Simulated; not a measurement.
# Ba2Sb2Li2, PBE: a self-consistent calculation at fixed positions

Program: an electronic-structure code (development build), plane waves with its own PAW datasets. The cell is a slab in vacuum. It was generated, and needn't be a real material.

## Input

Lengths are in Å, energies in eV and positions fractional. Keys for the starting density, mixing and convergence are left out.

```yaml
crystal:
  lattice:
    - [10.339808, 0.0, 0.0]
    - [-1.22011, 4.781132, 0.0]
    - [0.0, 0.0, 11.114873]
  atoms:
    - { symbol: Ba, position: [0.168965, 0.775273, 0.293101] }
    - { symbol: Ba, position: [0.509457, 0.94416, 0.062351] }
    - { symbol: Sb, position: [0.880767, 0.082651, 0.25619] }
    - { symbol: Sb, position: [0.392336, 0.275615, 0.287492] }
    - { symbol: Li, position: [0.861029, 0.543376, 0.118024] }
    - { symbol: Li, position: [0.268468, 0.340864, 0.092977] }
kpoints:
  mp_grid: { grid: [2, 4, 1], shift: [0.5, 0.0, 0.0] }
magnetization:
  spin_polarized: false
scf:
  occupations: { method: fermi_dirac }
  lower_state_search: "off"
hamiltonian:
  pseudopotentials: { kind: paw }
  xc: pbe
basis:
  ecutwfc: 420
```

## Result

- Free energy: -25277.1274 eV per cell, -4212.8546 eV per atom (its zero depends on the PAW datasets)
- Energy extrapolated to zero smearing: -25277.0316 eV per cell
- Valence electrons: 56
- k-points at the start of the run: 4
- Spin: not polarised

Electrons near each atom are the smooth valence density's integral over a sphere (radii in Å: Ba 1.40, Sb 1.40, Li 1.40). The spheres may overlap, only waves up to 11 Å⁻¹ are summed, and the values aren't ionic charges.

| Atom | Electrons |
|---|---|
| Ba 1 | 7.40 |
| Ba 2 | 7.32 |
| Sb 3 | 12.97 |
| Sb 4 | 13.17 |
| Li 5 | 2.42 |
| Li 6 | 2.59 |

Long-wave Fourier components of the smooth valence density, as the integral over the cell of the density times exp(-iG·r), in electrons:

| h k l | d, Å | Re | Im |
|---|---|---|---|
| 0 0 1 | 11.115 | 6.25 | -44.3 |
| 1 0 0 | 10.019 | -3.65 | -6.96 |
| 1 0 1 | 7.442 | -10.8 | 1.87 |
| 1 0 -1 | 7.442 | 0.53 | 4.30 |
| 0 0 2 | 5.557 | -24.2 | 0.58 |
| 2 0 0 | 5.009 | 3.88 | 21.0 |
| 1 0 2 | 4.860 | -1.89 | 4.19 |
| 1 0 -2 | 4.860 | -12.9 | 1.70 |
| 1 -1 0 | 4.801 | 3.39 | 1.06 |
| 0 1 0 | 4.781 | 11.8 | -11.2 |
| 2 0 1 | 4.567 | 23.1 | -1.41 |
| 2 0 -1 | 4.567 | -16.0 | 0.81 |
| 1 -1 1 | 4.407 | -4.65 | -2.17 |
| 1 -1 -1 | 4.407 | -4.79 | 9.79 |

This state isn't known to be the ground state.
